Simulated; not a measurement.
# CaAl, a composed functional: a self-consistent calculation at fixed positions

Program: an electronic-structure code (development build), plane waves with its own PAW datasets. The system is an isolated atom, molecule or cluster in a periodic box.

## Input

Lengths are in Å, energies in eV and positions fractional. Keys for the starting density, mixing and convergence are left out.

```yaml
crystal:
  lattice:
    - [11.636126, 0.0, 0.0]
    - [0.0, 10.034191, 0.0]
    - [0.0, 0.0, 10.993231]
  atoms:
    - { symbol: Ca, position: [0.744771, 0.318193, 0.63754] }
    - { symbol: Al, position: [0.661247, 0.338141, 0.421107] }
kpoints:
  mp_grid: { grid: [1, 1, 1], shift: [0.0, 0.0, 0.0] }
magnetization:
  spin_polarized: false
scf:
  occupations: { method: fermi_dirac, width: 0.1268 }
  lower_state_search: "off"
hamiltonian:
  pseudopotentials: { kind: paw }
  xc: { exchange: { b88: 0.71, slater: 0.29 }, correlation: pbe }
basis:
  ecutwfc: 420
```

## Result

- Free energy: -2324.1208 eV per cell, -1162.0604 eV per atom (its zero depends on the PAW datasets)
- Energy extrapolated to zero smearing: -2323.9194 eV per cell
- Valence electrons: 13
- k-points at the start of the run: 1
- Spin: not polarised

Electrons near each atom are the smooth valence density's integral over a sphere (radii in Å: Ca 1.40, Al 1.40). The spheres may overlap, only waves up to 11 Å⁻¹ are summed, and the values aren't ionic charges.

| Atom | Electrons |
|---|---|
| Ca 1 | 8.43 |
| Al 2 | 1.74 |

Long-wave Fourier components of the smooth valence density, as its integral over the cell times exp(-iG·r), in electrons:

| h k l | d, Å | Re | Im |
|---|---|---|---|
| 1 0 0 | 11.636 | -1.80 | 11.7 |
| 0 0 1 | 10.993 | -8.44 | 5.65 |
| 0 1 0 | 10.034 | -5.21 | -10.6 |
| 1 0 1 | 7.991 | -4.27 | -7.13 |
| 1 0 -1 | 7.991 | 6.99 | -7.94 |
| 1 1 0 | 7.599 | 10.4 | -3.33 |
| 1 -1 0 | 7.599 | -8.82 | -6.01 |
| 0 1 1 | 7.411 | 8.40 | 4.74 |
| 0 1 -1 | 7.411 | -1.55 | 8.98 |
| 1 1 1 | 6.251 | -4.38 | 6.81 |
| 1 1 -1 | 6.251 | -9.21 | -2.72 |
| 1 -1 1 | 6.251 | 7.50 | -1.08 |
| 1 -1 -1 | 6.251 | 3.73 | 9.21 |
| 2 0 0 | 5.818 | -8.89 | -2.30 |

This state isn't known to be the ground state.
